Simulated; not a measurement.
# HoSi2Mn2, PBE: a self-consistent calculation at fixed positions

Program: an electronic-structure code (development build), plane waves with its own PAW datasets. The cell is strained, with displaced atoms. It was generated, and needn't be a real material.

## Input

Lengths are in Å, energies in eV and positions fractional. Keys for the starting density, mixing and convergence are left out.

```yaml
crystal:
  lattice:
    - [-0.104649, 4.025958, -0.016209]
    - [4.023021, -0.104649, -0.073009]
    - [2.056532, 1.982266, -5.003306]
  atoms:
    - { symbol: Ho, position: [0.96522, 0.982382, 0.008121] }
    - { symbol: Si, position: [0.366586, 0.389668, 0.222359] }
    - { symbol: Si, position: [0.654476, 0.636561, 0.724815] }
    - { symbol: Mn, position: [0.779615, 0.292914, 0.511624] }
    - { symbol: Mn, position: [0.268992, 0.780746, 0.490346] }
kpoints:
  mp_grid: { grid: [5, 5, 4], shift: [0.0, 0.0, 0.0] }
magnetization:
  spin_polarized: false
scf:
  occupations: { method: fermi_dirac }
  lower_state_search: "off"
hamiltonian:
  pseudopotentials: { kind: paw }
  xc: pbe
basis:
  ecutwfc: 420
```

## Result

- Free energy: -20387.8326 eV per cell, -4077.5665 eV per atom (its zero depends on the PAW datasets)
- Energy extrapolated to zero smearing: -20387.4156 eV per cell
- Valence electrons: 59
- k-points at the start of the run: 51
- Spin: not polarised

Electrons near each atom are the smooth valence density's integral over a sphere (radii in Å: Ho 1.40, Si 1.40, Mn 1.40). The spheres may overlap, only waves up to 11 Å⁻¹ are summed, and the values aren't ionic charges.

| Atom | Electrons |
|---|---|
| Ho 1 | 18.98 |
| Si 2 | 3.71 |
| Si 3 | 3.98 |
| Mn 4 | 14.90 |
| Mn 5 | 14.84 |

Long-wave Fourier components of the smooth valence density, as the integral over the cell of the density times exp(-iG·r), in electrons:

| h k l | d, Å | Re | Im |
|---|---|---|---|
| 0 0 1 | 4.956 | -8.52 | -0.72 |
| 0 1 1 | 3.773 | 15.4 | 0.13 |
| 1 0 1 | 3.740 | 10.1 | 2.68 |
| 1 0 0 | 3.714 | 13.7 | 3.41 |
| 0 1 0 | 3.674 | 11.9 | 2.12 |
| 1 -1 0 | 2.919 | -5.18 | -0.17 |
| 1 1 1 | 2.771 | -4.10 | 11.1 |
| 0 1 2 | 2.601 | 9.98 | 1.17 |
| 1 0 2 | 2.565 | 15.8 | 1.11 |
| 1 0 -1 | 2.541 | 13.0 | 2.88 |
| 1 -1 -1 | 2.538 | 30.0 | 3.48 |
| 0 1 -1 | 2.505 | 11.9 | 1.86 |
| 1 -1 1 | 2.493 | 30.0 | 2.04 |
| 0 0 2 | 2.478 | 28.5 | -1.80 |

This state isn't known to be the ground state. Spin polarisation was switched off, and a magnetic state may lie much lower.
